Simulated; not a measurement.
# Pt3Ce3Mg3, PBE: a self-consistent calculation at fixed positions

Program: an electronic-structure code (development build), plane waves with its own PAW datasets. The cell matches entry 1534567 of the Crystallography Open Database, at 1.008 times its volume per atom.

## Input

Lengths are in Å, energies in eV and positions fractional. Keys for the starting density, mixing and convergence are left out.

```yaml
crystal:
  lattice:
    - [7.56919769, 0.0, 0.0]
    - [-3.78459885, 6.5551225, 0.0]
    - [0.0, 0.0, 4.14861247]
  atoms:
    - { symbol: Pt, position: [0.0, 0.0, 0.0] }
    - { symbol: Ce, position: [0.41444, 0.0, 0.0] }
    - { symbol: Ce, position: [0.58556, 0.58556, 0.0] }
    - { symbol: Ce, position: [0.0, 0.41444, 0.0] }
    - { symbol: Mg, position: [0.7612, 0.0, 0.5] }
    - { symbol: Mg, position: [0.2388, 0.2388, 0.5] }
    - { symbol: Mg, position: [0.0, 0.7612, 0.5] }
    - { symbol: Pt, position: [0.6667, 0.3333, 0.5] }
    - { symbol: Pt, position: [0.3333, 0.6667, 0.5] }
kpoints:
  mp_grid: { grid: [3, 3, 4], shift: [0.0, 0.0, 0.5] }
magnetization:
  spin_polarized: true
scf:
  occupations: { method: methfessel_paxton, width: 0.0116 }
hamiltonian:
  pseudopotentials: { kind: paw }
  xc: pbe
basis:
  ecutwfc: 420
```

## Result

- Free energy: -63074.6451 eV per cell, -7008.2939 eV per atom (its zero depends on the PAW datasets)
- Energy extrapolated to zero smearing: -63074.6450 eV per cell
- Valence electrons: 120
- k-points at the start of the run: 8
- Spin: collinear
- Total spin moment of the cell: about 2.7 μB

Electrons near each atom are the smooth valence density's integral over a sphere (radii in Å: Pt 1.40, Ce 1.40, Mg 1.40). The spheres may overlap, only waves up to 11 Å⁻¹ are summed, and the values aren't ionic charges. The spin moments are the program's own, from other spheres that don't overlap.

| Atom | Electrons | Spin moment, μB |
|---|---|---|
| Pt 1 | 17.02 | 0.00 |
| Ce 2 | 9.32 | 0.68 |
| Ce 3 | 9.32 | 0.68 |
| Ce 4 | 9.32 | 0.68 |
| Mg 5 | 9.08 | 0.02 |
| Mg 6 | 9.08 | 0.02 |
| Mg 7 | 9.08 | 0.02 |
| Pt 8 | 16.97 | -0.01 |
| Pt 9 | 16.97 | -0.01 |

Long-wave Fourier components of the smooth valence density, as its integral over the cell times exp(-iG·r), in electrons:

| h k l | d, Å | Re | Im |
|---|---|---|---|
| 0 1 0 | 6.555 | 3.52 | 0.00 |
| 1 0 0 | 6.555 | 3.52 | 0.00 |
| 1 -1 0 | 6.555 | 3.51 | 0.00 |
| 0 0 1 | 4.149 | -17.1 | 0.00 |
| 1 1 0 | 3.785 | 24.6 | 2.48 |
| 1 -2 0 | 3.785 | 24.6 | 2.48 |
| 2 -1 0 | 3.785 | 24.6 | -2.48 |
| 0 1 1 | 3.506 | 12.0 | 0.00 |
| 0 1 -1 | 3.506 | 12.0 | 0.00 |
| 1 0 1 | 3.506 | 12.0 | 0.00 |
| 1 0 -1 | 3.506 | 12.0 | 0.00 |
| 1 -1 1 | 3.506 | 12.0 | 0.00 |
| 1 -1 -1 | 3.506 | 12.0 | 0.00 |
| 0 2 0 | 3.278 | 3.02 | 0.00 |

This state isn't known to be the ground state. An open f shell has many self-consistent states, and a run often ends in a higher one.
